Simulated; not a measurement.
# Pd4Se8, r2SCAN: a self-consistent calculation at fixed positions

Program: an electronic-structure code (development build), plane waves with its own PAW datasets. The cell is a known structure type with other elements put in, at an estimated volume. It was generated, and needn't be a real material.

## Input

Lengths are in Å, energies in eV and positions fractional. Keys for the starting density, mixing and convergence are left out.

```yaml
crystal:
  lattice:
    - [5.93394835, 0.0, 0.0]
    - [0.0, 5.93394835, 0.0]
    - [0.0, 0.0, 5.93394835]
  atoms:
    - { symbol: Pd, position: [0.0, 0.0, 0.0] }
    - { symbol: Pd, position: [0.5, 0.0, 0.5] }
    - { symbol: Pd, position: [0.5, 0.5, 0.0] }
    - { symbol: Pd, position: [0.0, 0.5, 0.5] }
    - { symbol: Se, position: [0.384, 0.384, 0.384] }
    - { symbol: Se, position: [0.116, 0.616, 0.884] }
    - { symbol: Se, position: [0.884, 0.116, 0.616] }
    - { symbol: Se, position: [0.616, 0.884, 0.116] }
    - { symbol: Se, position: [0.616, 0.616, 0.616] }
    - { symbol: Se, position: [0.884, 0.384, 0.116] }
    - { symbol: Se, position: [0.116, 0.884, 0.384] }
    - { symbol: Se, position: [0.384, 0.116, 0.884] }
kpoints:
  mp_grid: { grid: [3, 3, 3], shift: [0.0, 0.0, 0.0] }
magnetization:
  spin_polarized: false
scf:
  occupations: { method: fermi_dirac, width: 0.0901 }
  lower_state_search: "off"
hamiltonian:
  pseudopotentials: { kind: paw }
  xc: r2scan
basis:
  ecutwfc: 500
```

## Result

- Free energy: -71769.6690 eV per cell, -5980.8058 eV per atom (its zero depends on the PAW datasets)
- Energy extrapolated to zero smearing: -71769.5829 eV per cell
- Valence electrons: 200
- k-points at the start of the run: 4
- Spin: not polarised

Electrons near each atom are the smooth valence density's integral over a sphere (radii in Å: Pd 1.40, Se 1.40). The spheres may overlap, only waves up to 11 Å⁻¹ are summed, and the values aren't ionic charges.

| Atom | Electrons |
|---|---|
| Pd 1 | 17.69 |
| Pd 2 | 17.69 |
| Pd 3 | 17.69 |
| Pd 4 | 17.69 |
| Se 5 | 15.22 |
| Se 6 | 15.22 |
| Se 7 | 15.22 |
| Se 8 | 15.22 |
| Se 9 | 15.22 |
| Se 10 | 15.22 |
| Se 11 | 15.22 |
| Se 12 | 15.22 |

Long-wave Fourier components of the smooth valence density, as the integral over the cell of the density times exp(-iG·r), in electrons:

| h k l | d, Å | Re | Im |
|---|---|---|---|
| 1 1 1 | 3.426 | 12.4 | 0.00 |
| 1 1 -1 | 3.426 | 12.4 | 0.00 |
| 1 -1 1 | 3.426 | 12.4 | 0.00 |
| 1 -1 -1 | 3.426 | 12.4 | 0.00 |
| 0 0 2 | 2.967 | 55.9 | 0.00 |
| 0 2 0 | 2.967 | 55.9 | 0.00 |
| 2 0 0 | 2.967 | 55.9 | 0.00 |
| 0 2 1 | 2.654 | 52.8 | 0.00 |
| 0 2 -1 | 2.654 | -52.8 | 0.00 |
| 1 0 2 | 2.654 | 52.8 | 0.00 |
| 1 0 -2 | 2.654 | -52.8 | 0.00 |
| 2 1 0 | 2.654 | 52.8 | 0.00 |
| 2 -1 0 | 2.654 | -52.8 | 0.00 |
| 1 1 2 | 2.422 | -36.7 | 0.00 |

This state isn't known to be the ground state.
